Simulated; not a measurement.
# Cu2Sn2Ni4, r2SCAN +U: a self-consistent calculation at fixed positions

Program: an electronic-structure code (development build), plane waves with its own PAW datasets. The cell is a crystal's, with a point defect. It was generated, and needn't be a real material.

## Input

Lengths are in Å, energies in eV and positions fractional. Keys for the starting density, mixing and convergence are left out.

```yaml
crystal:
  lattice:
    - [-2.918125, 0.069407, 3.007737]
    - [2.855805, 0.052544, 2.945417]
    - [-0.016863, 5.958961, 0.121951]
  atoms:
    - { symbol: Cu, position: [0.98648, 0.987096, 0.506346] }
    - { symbol: Sn, position: [0.497516, 0.515541, 0.992361] }
    - { symbol: Ni, position: [0.989277, 0.495395, 0.246747] }
    - { symbol: Ni, position: [0.511886, 0.999845, 0.753362] }
    - { symbol: Ni, position: [0.003077, 0.500558, 0.751707] }
    - { symbol: Ni, position: [0.4937, 0.99507, 0.252389] }
    - { symbol: Cu, position: [0.989318, 0.002691, 0.000648] }
    - { symbol: Sn, position: [0.501371, 0.518773, 0.498607] }
kpoints:
  mp_grid: { grid: [4, 5, 3], shift: [0.0, 0.5, 0.0] }
magnetization:
  spin_polarized: false
scf:
  occupations: { method: fermi_dirac }
  lower_state_search: "off"
hamiltonian:
  pseudopotentials: { kind: paw }
  xc: r2scan
  hubbard:
    projectors: all-electron-ortho-atomic
    sites:
      - { species: Cu, l: d, u_eff: 3.97 }
      - { species: Ni, l: d, u_eff: 4.29 }
basis:
  ecutwfc: 500
```

## Result

- Free energy: -48712.8597 eV per cell, -6089.1075 eV per atom (its zero depends on the PAW datasets)
- Energy extrapolated to zero smearing: -48712.8045 eV per cell
- Valence electrons: 138
- k-points at the start of the run: 31
- Spin: not polarised

Electrons near each atom are the smooth valence density's integral over a sphere (radii in Å: Cu 1.40, Sn 1.40, Ni 1.38). The spheres may overlap, only waves up to 11 Å⁻¹ are summed, and the values aren't ionic charges.

| Atom | Electrons |
|---|---|
| Cu 1 | 18.78 |
| Sn 2 | 12.69 |
| Ni 3 | 17.95 |
| Ni 4 | 18.04 |
| Ni 5 | 18.00 |
| Ni 6 | 18.00 |
| Cu 7 | 18.80 |
| Sn 8 | 12.67 |

Eigenvalues of the Hubbard occupation matrices (for one spin):

- Cu 1 3d: 0.98 0.98 0.98 0.98 0.99
- Ni 3 3d: 0.87 0.92 0.93 0.93 0.94
- Ni 4 3d: 0.87 0.92 0.93 0.93 0.94
- Ni 5 3d: 0.87 0.92 0.92 0.93 0.94
- Ni 6 3d: 0.86 0.92 0.92 0.93 0.94
- Cu 7 3d: 0.98 0.98 0.98 0.98 0.99

Long-wave Fourier components of the smooth valence density, as the integral over the cell of the density times exp(-iG·r), in electrons:

| h k l | d, Å | Re | Im |
|---|---|---|---|
| 0 0 1 | 5.955 | 0.62 | 1.10 |
| 1 0 0 | 4.187 | 12.3 | 3.73 |
| 0 1 0 | 4.100 | 12.5 | 3.35 |
| 1 0 1 | 3.479 | -0.02 | -0.19 |
| 0 1 1 | 3.416 | -0.43 | -1.52 |
| 1 0 -1 | 3.374 | 0.84 | -0.70 |
| 0 1 -1 | 3.339 | -0.20 | -1.89 |
| 0 0 2 | 2.978 | -9.49 | 0.38 |
| 1 1 0 | 2.974 | -9.60 | 0.48 |
| 1 -1 0 | 2.886 | -9.52 | 3.64 |
| 1 1 1 | 2.705 | -3.79 | -0.54 |
| 1 1 -1 | 2.618 | 3.18 | -1.95 |
| 1 -1 1 | 2.603 | -2.32 | 1.93 |
| 1 -1 -1 | 2.592 | 1.27 | 0.34 |

This state isn't known to be the ground state. Spin polarisation was switched off, and a magnetic state may lie much lower.
